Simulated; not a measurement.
# Gd2V2Si2, a composed functional: a self-consistent calculation at fixed positions

Program: an electronic-structure code (development build), plane waves with its own PAW datasets. The cell is a known structure type with other elements put in, at an estimated volume. It was generated, and needn't be a real material.

## Input

Lengths are in Å, energies in eV and positions fractional. Keys for the starting density, mixing and convergence are left out.

```yaml
crystal:
  lattice:
    - [2.170728, 3.759806, 0.0]
    - [-2.170728, 3.759806, 0.0]
    - [0.0, 0.0, 7.516079]
  atoms:
    - { symbol: Gd, position: [0.0, 0.0, 0.0], spin: 7.0 }
    - { symbol: Gd, position: [0.0, 0.0, 0.5], spin: 7.0 }
    - { symbol: V, position: [0.3333, 0.3334, 0.25], spin: 2.0 }
    - { symbol: V, position: [0.6666, 0.6667, 0.75], spin: 2.0 }
    - { symbol: Si, position: [0.3333, 0.3334, 0.75] }
    - { symbol: Si, position: [0.6666, 0.6667, 0.25] }
kpoints:
  mp_grid: { grid: [3, 3, 1], shift: [0, 0, 0] }
magnetization:
  spin_polarized: true
scf:
  occupations: { method: cold, width: 0.0124 }
hamiltonian:
  pseudopotentials: { kind: paw }
  xc:
    exchange: pbe
    correlation: pbe
    exx: { coeff: 0.113, omega: 0.151 }
basis:
  ecutwfc: 420
```

## Result

The hybrid ran on the mesh above. Its free energy and density were then corrected to a 5×5×3 mesh, by adding the change that a PBE run showed between the two meshes.

- Free energy: -25764.1111 eV per cell, -4294.0185 eV per atom (its zero depends on the PAW datasets)
- Valence electrons: 70
- k-points at the start of the run: 4
- Spin: collinear
- Total spin moment of the cell: about 19.9 μB

Electrons near each atom are the smooth valence density's integral over a sphere (radii in Å: Gd 1.40, V 1.40, Si 1.40). The spheres may overlap, only waves up to 11 Å⁻¹ are summed, and the values aren't ionic charges. The spin moments are the program's own, from other spheres that don't overlap.

| Atom | Electrons | Spin moment, μB |
|---|---|---|
| Gd 1 | 15.75 | 7.24 |
| Gd 2 | 15.75 | 7.24 |
| V 3 | 12.17 | 2.32 |
| V 4 | 12.17 | 2.32 |
| Si 5 | 3.48 | -0.11 |
| Si 6 | 3.48 | -0.11 |

Long-wave Fourier components of the smooth valence density, as its integral over the cell times exp(-iG·r), in electrons:

| h k l | d, Å | Re | Im |
|---|---|---|---|
| 0 1 0 | 3.760 | 13.2 | 0.00 |
| 1 0 0 | 3.760 | 13.2 | 0.00 |
| 1 1 0 | 3.760 | 13.2 | 0.00 |
| 0 0 2 | 3.758 | 1.54 | 0.00 |
| 0 1 1 | 3.363 | -13.0 | 0.00 |
| 0 1 -1 | 3.363 | 13.0 | 0.00 |
| 1 0 1 | 3.363 | -13.0 | 0.00 |
| 1 0 -1 | 3.363 | 13.0 | 0.00 |
| 1 1 1 | 3.363 | 13.0 | 0.00 |
| 1 1 -1 | 3.363 | -13.0 | 0.00 |
| 0 1 2 | 2.658 | 26.8 | 0.00 |
| 0 1 -2 | 2.658 | 26.8 | 0.00 |
| 1 0 2 | 2.658 | 26.8 | 0.00 |
| 1 0 -2 | 2.658 | 26.8 | 0.00 |

This state isn't known to be the ground state.
